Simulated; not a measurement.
# O2HgCs2, PBE: a self-consistent calculation at fixed positions

Program: an electronic-structure code (development build), plane waves with its own PAW datasets. The cell is strained, with displaced atoms. It was generated, and needn't be a real material.

## Input

Lengths are in Å, energies in eV and positions fractional. Keys for the starting density, mixing and convergence are left out.

```yaml
crystal:
  lattice:
    - [-0.02438, 4.283878, 0.014845]
    - [4.254692, -0.02438, 0.033782]
    - [2.058815, 2.10499, -7.030057]
  atoms:
    - { symbol: O, position: [0.130377, 0.131299, 0.724816] }
    - { symbol: O, position: [0.867114, 0.861527, 0.278276] }
    - { symbol: Hg, position: [0.007734, 0.011082, 0.996505] }
    - { symbol: Cs, position: [0.352505, 0.340674, 0.311269] }
    - { symbol: Cs, position: [0.656295, 0.656285, 0.688707] }
kpoints:
  mp_grid: { grid: [5, 5, 3], shift: [0.0, 0.0, 0.0] }
magnetization:
  spin_polarized: false
scf:
  occupations: { method: fermi_dirac }
  lower_state_search: "off"
hamiltonian:
  pseudopotentials: { kind: paw }
  xc: pbe
basis:
  ecutwfc: 420
```

## Result

- Free energy: -26289.7991 eV per cell, -5257.9598 eV per atom (its zero depends on the PAW datasets)
- Energy extrapolated to zero smearing: -26289.7991 eV per cell
- Valence electrons: 50
- k-points at the start of the run: 38
- Spin: not polarised

Electrons near each atom are the smooth valence density's integral over a sphere (radii in Å: O 0.95, Hg 1.40, Cs 1.40). The spheres may overlap, only waves up to 11 Å⁻¹ are summed, and the values aren't ionic charges.

| Atom | Electrons |
|---|---|
| O 1 | 5.62 |
| O 2 | 5.58 |
| Hg 3 | 18.95 |
| Cs 4 | 6.72 |
| Cs 5 | 6.73 |

Long-wave Fourier components of the smooth valence density, as the integral over the cell of the density times exp(-iG·r), in electrons:

| h k l | d, Å | Re | Im |
|---|---|---|---|
| 0 0 1 | 7.054 | 10.7 | 0.39 |
| 1 0 0 | 4.107 | 16.8 | -0.53 |
| 0 1 0 | 4.091 | 16.9 | -0.95 |
| 1 0 1 | 4.091 | 16.5 | -0.28 |
| 0 1 1 | 4.055 | 16.3 | -0.70 |
| 0 0 2 | 3.527 | -1.42 | 0.80 |
| 0 1 -1 | 3.180 | 11.5 | -1.38 |
| 1 0 -1 | 3.178 | 11.6 | -1.23 |
| 1 0 2 | 3.155 | 11.2 | -0.15 |
| 0 1 2 | 3.130 | 11.1 | -0.31 |
| 1 -1 0 | 3.036 | 27.8 | -0.09 |
| 1 1 1 | 3.001 | 27.4 | -1.12 |
| 1 -1 1 | 2.795 | 7.95 | 0.62 |
| 1 -1 -1 | 2.782 | 8.64 | 0.06 |

This state isn't known to be the ground state.
